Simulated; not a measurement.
# K4Zn2Ag8, BLYP: a self-consistent calculation at fixed positions

Program: an electronic-structure code (development build), plane waves with its own PAW datasets. The cell is a known structure type with other elements put in, at an estimated volume. It was generated, and needn't be a real material.

## Input

Lengths are in Å, energies in eV and positions fractional. Keys for the starting density, mixing and convergence are left out.

```yaml
crystal:
  lattice:
    - [6.685156, 0.0, 0.0]
    - [0.0, 6.942349, 0.0]
    - [-2.757116, 0.0, 8.030006]
  atoms:
    - { symbol: K, position: [0.7809, 0.25, 0.5744] }
    - { symbol: K, position: [0.2191, 0.75, 0.4256] }
    - { symbol: K, position: [0.70439, 0.25, 0.044] }
    - { symbol: K, position: [0.29561, 0.75, 0.956] }
    - { symbol: Zn, position: [0.2816, 0.25, 0.2066] }
    - { symbol: Zn, position: [0.7184, 0.75, 0.7934] }
    - { symbol: Ag, position: [0.1073, 0.25, 0.9344] }
    - { symbol: Ag, position: [0.8927, 0.75, 0.0656] }
    - { symbol: Ag, position: [0.075, 0.25, 0.3635] }
    - { symbol: Ag, position: [0.925, 0.75, 0.6365] }
    - { symbol: Ag, position: [0.5012, 0.9982, 0.2667] }
    - { symbol: Ag, position: [0.4988, 0.4982, 0.7333] }
    - { symbol: Ag, position: [0.4988, 0.0018, 0.7333] }
    - { symbol: Ag, position: [0.5012, 0.5018, 0.2667] }
kpoints:
  mp_grid: { grid: [3, 3, 3], shift: [0.5, 0.0, 0.0] }
magnetization:
  spin_polarized: false
scf:
  occupations: { method: fermi_dirac }
  lower_state_search: "off"
hamiltonian:
  pseudopotentials: { kind: paw }
  xc: blyp
basis:
  ecutwfc: 420
```

## Result

- Free energy: -73670.9330 eV per cell, -5262.2095 eV per atom (its zero depends on the PAW datasets)
- Energy extrapolated to zero smearing: -73670.8906 eV per cell
- Valence electrons: 212
- k-points at the start of the run: 10
- Spin: not polarised

Electrons near each atom are the smooth valence density's integral over a sphere (radii in Å: K 1.40, Zn 1.40, Ag 1.40). The spheres may overlap, only waves up to 11 Å⁻¹ are summed, and the values aren't ionic charges.

| Atom | Electrons |
|---|---|
| K 1 | 7.89 |
| K 2 | 7.89 |
| K 3 | 7.92 |
| K 4 | 7.92 |
| Zn 5 | 12.18 |
| Zn 6 | 12.18 |
| Ag 7 | 18.11 |
| Ag 8 | 18.11 |
| Ag 9 | 18.14 |
| Ag 10 | 18.14 |
| Ag 11 | 18.14 |
| Ag 12 | 18.14 |
| Ag 13 | 18.14 |
| Ag 14 | 18.14 |

Long-wave Fourier components of the smooth valence density, as its integral over the cell times exp(-iG·r), in electrons:

| h k l | d, Å | Re | Im |
|---|---|---|---|
| 0 0 1 | 8.030 | 9.16 | 0.00 |
| 1 0 0 | 6.323 | -17.0 | 0.00 |
| 1 0 -1 | 6.005 | 29.7 | 0.00 |
| 0 1 1 | 5.252 | -28.8 | 0.00 |
| 0 1 -1 | 5.252 | 28.8 | 0.00 |
| 1 1 0 | 4.675 | -28.0 | 0.00 |
| 1 -1 0 | 4.675 | 28.0 | 0.00 |
| 1 1 -1 | 4.542 | -7.26 | 0.00 |
| 1 -1 -1 | 4.542 | 7.26 | 0.00 |
| 1 0 1 | 4.331 | -19.7 | 0.00 |
| 1 0 -2 | 4.034 | 39.0 | 0.00 |
| 0 0 2 | 4.015 | -41.1 | 0.00 |
| 1 1 1 | 3.675 | -17.8 | 0.00 |
| 1 -1 1 | 3.675 | 17.8 | 0.00 |

This state isn't known to be the ground state.
